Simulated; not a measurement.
# Cu2Cr4O8, PBE +U: a self-consistent calculation at fixed positions

Program: an electronic-structure code (development build), plane waves with its own PAW datasets. The cell is strained, with displaced atoms. It was generated, and needn't be a real material.

## Input

Lengths are in Å, energies in eV and positions fractional. Keys for the starting density, mixing and convergence are left out.

```yaml
crystal:
  lattice:
    - [-3.084367, 2.942685, 3.900878]
    - [2.967321, -2.992897, 3.849091]
    - [3.127084, 3.035614, -3.939786]
  atoms:
    - { symbol: Cu, position: [0.646314, 0.361378, 0.268556] }
    - { symbol: Cu, position: [0.405724, 0.645328, 0.777984] }
    - { symbol: Cr, position: [0.031125, 0.022387, 0.041945] }
    - { symbol: Cr, position: [0.002055, 0.50707, 0.986709] }
    - { symbol: Cr, position: [0.521082, 0.993215, 0.499538] }
    - { symbol: Cr, position: [0.002877, 0.005994, 0.517509] }
    - { symbol: O, position: [0.786513, 0.248476, 0.521392] }
    - { symbol: O, position: [0.261257, 0.261926, 0.495917] }
    - { symbol: O, position: [0.217289, 0.235664, 0.952259] }
    - { symbol: O, position: [0.248795, 0.789934, 0.058264] }
    - { symbol: O, position: [0.224878, 0.765186, 0.491249] }
    - { symbol: O, position: [0.749598, 0.205747, 0.967487] }
    - { symbol: O, position: [0.770105, 0.71761, 0.029681] }
    - { symbol: O, position: [0.738552, 0.775868, 0.515051] }
kpoints:
  mp_grid: { grid: [4, 4, 4], shift: [0.0, 0.5, 0.5] }
magnetization:
  spin_polarized: true
scf:
  occupations: { method: fermi_dirac }
hamiltonian:
  pseudopotentials: { kind: paw }
  xc: pbe
  hubbard:
    projectors: all-electron-ortho-atomic
    sites:
      - { species: Cr, l: d, u_eff: 2.9 }
      - { species: Cu, l: d, u_eff: 1.39 }
basis:
  ecutwfc: 420
```

## Result

- Free energy: -31293.4110 eV per cell, -2235.2436 eV per atom (its zero depends on the PAW datasets)
- Energy extrapolated to zero smearing: -31293.3476 eV per cell
- Valence electrons: 142
- k-points at the start of the run: 32
- Spin: collinear
- Total spin moment of the cell: about 10.0 μB

Electrons near each atom are the smooth valence density's integral over a sphere (radii in Å: Cu 1.40, Cr 1.40, O 0.95). The spheres may overlap, only waves up to 11 Å⁻¹ are summed, and the values aren't ionic charges. The spin moments are the program's own, from other spheres that don't overlap.

| Atom | Electrons | Spin moment, μB |
|---|---|---|
| Cu 1 | 19.18 | -0.44 |
| Cu 2 | 19.36 | -0.51 |
| Cr 3 | 14.02 | 2.37 |
| Cr 4 | 14.26 | 2.23 |
| Cr 5 | 14.33 | 2.26 |
| Cr 6 | 14.29 | 2.28 |
| O 7 | 5.86 | -0.07 |
| O 8 | 5.73 | -0.13 |
| O 9 | 5.78 | -0.07 |
| O 10 | 5.86 | -0.03 |
| O 11 | 5.71 | -0.12 |
| O 12 | 5.72 | -0.08 |
| O 13 | 5.78 | -0.10 |
| O 14 | 5.77 | -0.07 |

Long-wave Fourier components of the smooth valence density, as its integral over the cell times exp(-iG·r), in electrons:

| h k l | d, Å | Re | Im |
|---|---|---|---|
| 1 0 -1 | 4.860 | 1.82 | -2.15 |
| 0 1 -1 | 4.762 | -2.55 | 4.36 |
| 0 1 0 | 4.721 | 5.08 | -0.75 |
| 1 0 0 | 4.704 | 1.91 | 2.89 |
| 0 0 1 | 4.296 | -0.11 | -0.39 |
| 1 -1 0 | 4.237 | -2.11 | 1.69 |
| 1 1 -1 | 3.873 | -3.23 | -1.45 |
| 1 -1 -1 | 3.046 | 30.1 | -3.36 |
| 1 -1 1 | 2.989 | -29.6 | 2.86 |
| 1 1 -2 | 2.921 | -28.1 | 4.45 |
| 2 0 -1 | 2.876 | 28.0 | -6.43 |
| 0 2 -1 | 2.842 | -27.0 | -10.6 |
| 1 1 0 | 2.835 | 26.8 | -8.39 |
| 1 0 -2 | 2.601 | 34.8 | 7.26 |

This state isn't known to be the ground state.
